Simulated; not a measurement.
# Br2Rb2F8, r2SCAN: a self-consistent calculation at fixed positions

Program: an electronic-structure code (development build), plane waves with its own PAW datasets. The cell matches entry 1556408 of the Crystallography Open Database, at 0.989 times its volume per atom.

## Input

Lengths are in Å, energies in eV and positions fractional. Keys for the starting density, mixing and convergence are left out.

```yaml
crystal:
  lattice:
    - [0.0, 6.276667, 0.0]
    - [6.276667, 0.0, 0.0]
    - [3.138333, 3.138333, -5.712533]
  atoms:
    - { symbol: Br, position: [0.5, 0.0, 0.0] }
    - { symbol: Br, position: [0.0, 0.5, 0.0] }
    - { symbol: Rb, position: [0.25, 0.25, 0.5] }
    - { symbol: Rb, position: [0.75, 0.75, 0.5] }
    - { symbol: F, position: [0.7667, 0.2667, 0.7668] }
    - { symbol: F, position: [0.2667, 0.4665, 0.7668] }
    - { symbol: F, position: [0.4665, 0.9665, 0.7668] }
    - { symbol: F, position: [0.9665, 0.7667, 0.7668] }
    - { symbol: F, position: [0.7333, 0.5335, 0.2332] }
    - { symbol: F, position: [0.2333, 0.7333, 0.2332] }
    - { symbol: F, position: [0.0335, 0.2333, 0.2332] }
    - { symbol: F, position: [0.5335, 0.0335, 0.2332] }
kpoints:
  mp_grid: { grid: [3, 3, 3], shift: [0.0, 0.0, 0.0] }
magnetization:
  spin_polarized: false
scf:
  occupations: { method: fermi_dirac, width: 0.0115 }
  lower_state_search: "off"
hamiltonian:
  pseudopotentials: { kind: paw }
  xc: r2scan
basis:
  ecutwfc: 500
```

## Result

- Free energy: -18617.3405 eV per cell, -1551.4450 eV per atom (its zero depends on the PAW datasets)
- Energy extrapolated to zero smearing: -18617.3405 eV per cell
- Valence electrons: 88
- k-points at the start of the run: 6
- Spin: not polarised

Electrons near each atom are the smooth valence density's integral over a sphere (radii in Å: Br 1.40, Rb 1.40, F 0.96). The spheres may overlap, only waves up to 11 Å⁻¹ are summed, and the values aren't ionic charges.

| Atom | Electrons |
|---|---|
| Br 1 | 6.75 |
| Br 2 | 6.75 |
| Rb 3 | 7.47 |
| Rb 4 | 7.47 |
| F 5 | 6.71 |
| F 6 | 6.71 |
| F 7 | 6.71 |
| F 8 | 6.71 |
| F 9 | 6.71 |
| F 10 | 6.71 |
| F 11 | 6.71 |
| F 12 | 6.71 |

Long-wave Fourier components of the smooth valence density, as its integral over the cell times exp(-iG·r), in electrons:

| h k l | d, Å | Re | Im |
|---|---|---|---|
| 0 0 1 | 5.713 | 1.91 | 0.00 |
| 1 1 1 | 4.438 | -13.8 | 0.00 |
| 1 -1 0 | 4.438 | -13.8 | 0.00 |
| 1 1 2 | 3.505 | -18.2 | 0.00 |
| 1 1 0 | 3.505 | -18.2 | 0.00 |
| 1 -1 1 | 3.505 | -18.2 | 0.00 |
| 1 -1 -1 | 3.505 | -18.2 | 0.00 |
| 0 2 1 | 3.138 | 0.34 | 0.00 |
| 2 0 1 | 3.138 | 0.34 | 0.00 |
| 0 0 2 | 2.856 | -29.0 | 0.00 |
| 0 2 0 | 2.751 | -4.75 | 0.00 |
| 0 2 2 | 2.751 | -4.75 | 0.00 |
| 2 0 0 | 2.751 | -4.75 | 0.00 |
| 2 0 2 | 2.751 | -4.75 | 0.00 |

This state isn't known to be the ground state.
